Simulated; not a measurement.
# Pt6Y2, PBE: a self-consistent calculation at fixed positions

Program: an electronic-structure code (development build), plane waves with its own PAW datasets. The cell is a known structure type with other elements put in, at an estimated volume, with no exact symmetry. It was generated, and needn't be a real material.

## Input

Lengths are in Å, energies in eV and positions fractional. Keys for the starting density, mixing and convergence are left out.

```yaml
crystal:
  lattice:
    - [3.11812421, 5.01404722, 0.00060765]
    - [3.16586963, -5.04500396, -0.1184668]
    - [0.08093157, -0.05301614, -4.2550346]
  atoms:
    - { symbol: Pt, position: [0.831721, 0.183952, 0.772351] }
    - { symbol: Pt, position: [0.150635, 0.805176, 0.292619] }
    - { symbol: "Y", position: [0.333676, 0.610583, 0.766998] }
    - { symbol: "Y", position: [0.6258, 0.358262, 0.227412] }
    - { symbol: Pt, position: [0.295053, 0.134419, 0.769117] }
    - { symbol: Pt, position: [0.68022, 0.8753, 0.226533] }
    - { symbol: Pt, position: [0.129183, 0.313945, 0.247854] }
    - { symbol: Pt, position: [0.878472, 0.693017, 0.745069] }
kpoints:
  mp_grid: { grid: [4, 4, 4], shift: [0.5, 0.0, 0.5] }
magnetization:
  spin_polarized: false
scf:
  occupations: { method: fermi_dirac }
hamiltonian:
  pseudopotentials: { kind: paw }
  xc: pbe
basis:
  ecutwfc: 420
```

## Result

- Free energy: -82840.2115 eV per cell, -10355.0264 eV per atom (its zero depends on the PAW datasets)
- Energy extrapolated to zero smearing: -82840.1396 eV per cell
- Valence electrons: 130
- k-points at the start of the run: 32
- Spin: not polarised

Electrons near each atom are the smooth valence density's integral over a sphere (radii in Å: Pt 1.40, Y 1.40). The spheres may overlap, only waves up to 11 Å⁻¹ are summed, and the values aren't ionic charges.

| Atom | Electrons |
|---|---|
| Pt 1 | 17.18 |
| Pt 2 | 17.19 |
| Y 3 | 9.29 |
| Y 4 | 9.20 |
| Pt 5 | 17.16 |
| Pt 6 | 17.11 |
| Pt 7 | 17.25 |
| Pt 8 | 17.24 |

Long-wave Fourier components of the smooth valence density, as its integral over the cell times exp(-iG·r), in electrons:

| h k l | d, Å | Re | Im |
|---|---|---|---|
| 0 1 0 | 5.349 | 9.07 | -1.16 |
| 1 0 0 | 5.306 | 16.9 | -1.74 |
| 1 -1 0 | 5.028 | 5.13 | 0.96 |
| 0 0 1 | 4.252 | 3.57 | 0.45 |
| 0 1 1 | 3.403 | 9.27 | -5.19 |
| 1 0 1 | 3.349 | -8.44 | 6.29 |
| 1 0 -1 | 3.287 | 1.99 | 1.54 |
| 1 -1 -1 | 3.286 | -10.4 | 3.29 |
| 0 1 -1 | 3.258 | -7.45 | -4.97 |
| 1 -1 1 | 3.209 | 13.9 | 5.80 |
| 1 1 0 | 3.140 | -8.83 | 4.49 |
| 1 -2 0 | 2.968 | -13.6 | 2.13 |
| 2 -1 0 | 2.946 | -13.3 | -4.70 |
| 0 2 0 | 2.674 | -29.2 | -0.28 |

This state isn't known to be the ground state.
